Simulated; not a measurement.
# H3CaNi, a composed functional: a self-consistent calculation at fixed positions

Program: an electronic-structure code (development build), plane waves with its own PAW datasets. The cell is strained, with displaced atoms. It was generated, and needn't be a real material.

## Input

Lengths are in Å, energies in eV and positions fractional. Keys for the starting density, mixing and convergence are left out.

```yaml
crystal:
  lattice:
    - [3.425881, -0.076954, 0.062707]
    - [-0.076954, 3.492383, 0.065254]
    - [0.062707, 0.065254, 3.518546]
  atoms:
    - { symbol: H, position: [0.531218, 0.02683, 0.975663] }
    - { symbol: H, position: [0.007631, 0.469416, 0.059574] }
    - { symbol: H, position: [0.998392, 0.025278, 0.490535] }
    - { symbol: Ca, position: [0.514141, 0.472623, 0.53149] }
    - { symbol: Ni, position: [0.976753, 0.002901, 0.989215], spin: 2.0 }
kpoints:
  mp_grid: { grid: [5, 5, 5], shift: [0, 0, 0] }
magnetization:
  spin_polarized: true
scf:
  occupations: { method: cold, width: 0.0175 }
hamiltonian:
  pseudopotentials: { kind: paw }
  xc: { exchange: pbesol, correlation: pbesol, exx: { coeff: 0.389 } }
basis:
  ecutwfc: 420
```

## Result

- Free energy: -7673.2778 eV per cell, -1534.6556 eV per atom (its zero depends on the PAW datasets)
- Energy extrapolated to zero smearing: -7673.2778 eV per cell
- Valence electrons: 31
- k-points at the start of the run: 63
- Spin: collinear
- Total spin moment of the cell: about 1.0 μB

Electrons near each atom are the smooth valence density's integral over a sphere (radii in Å: H 0.66, Ca 1.40, Ni 1.38). The spheres may overlap, only waves up to 11 Å⁻¹ are summed, and the values aren't ionic charges. The spin moments are the program's own, from other spheres that don't overlap.

| Atom | Electrons | Spin moment, μB |
|---|---|---|
| H 1 | 0.75 | 0.01 |
| H 2 | 0.70 | 0.00 |
| H 3 | 0.70 | 0.01 |
| Ca 4 | 8.58 | 0.02 |
| Ni 5 | 18.09 | 0.77 |

Long-wave Fourier components of the smooth valence density, as its integral over the cell times exp(-iG·r), in electrons:

| h k l | d, Å | Re | Im |
|---|---|---|---|
| 0 0 1 | 3.515 | 9.10 | 2.05 |
| 0 1 0 | 3.488 | 9.09 | -1.78 |
| 1 0 0 | 3.422 | 8.94 | 2.83 |
| 0 1 1 | 2.525 | 16.6 | 0.68 |
| 1 -1 0 | 2.500 | 16.1 | 1.11 |
| 1 0 1 | 2.499 | 16.0 | 1.07 |
| 0 1 -1 | 2.429 | 15.8 | 0.20 |
| 1 0 -1 | 2.407 | 16.0 | 1.88 |
| 1 1 0 | 2.389 | 15.8 | 1.97 |
| 1 -1 -1 | 2.038 | 5.54 | 1.26 |
| 1 -1 1 | 2.037 | 5.74 | 4.23 |
| 1 1 1 | 2.026 | 5.39 | 2.76 |
| 1 1 -1 | 1.929 | 5.73 | -0.21 |
| 0 0 2 | 1.757 | 12.9 | 0.08 |

This state isn't known to be the ground state.
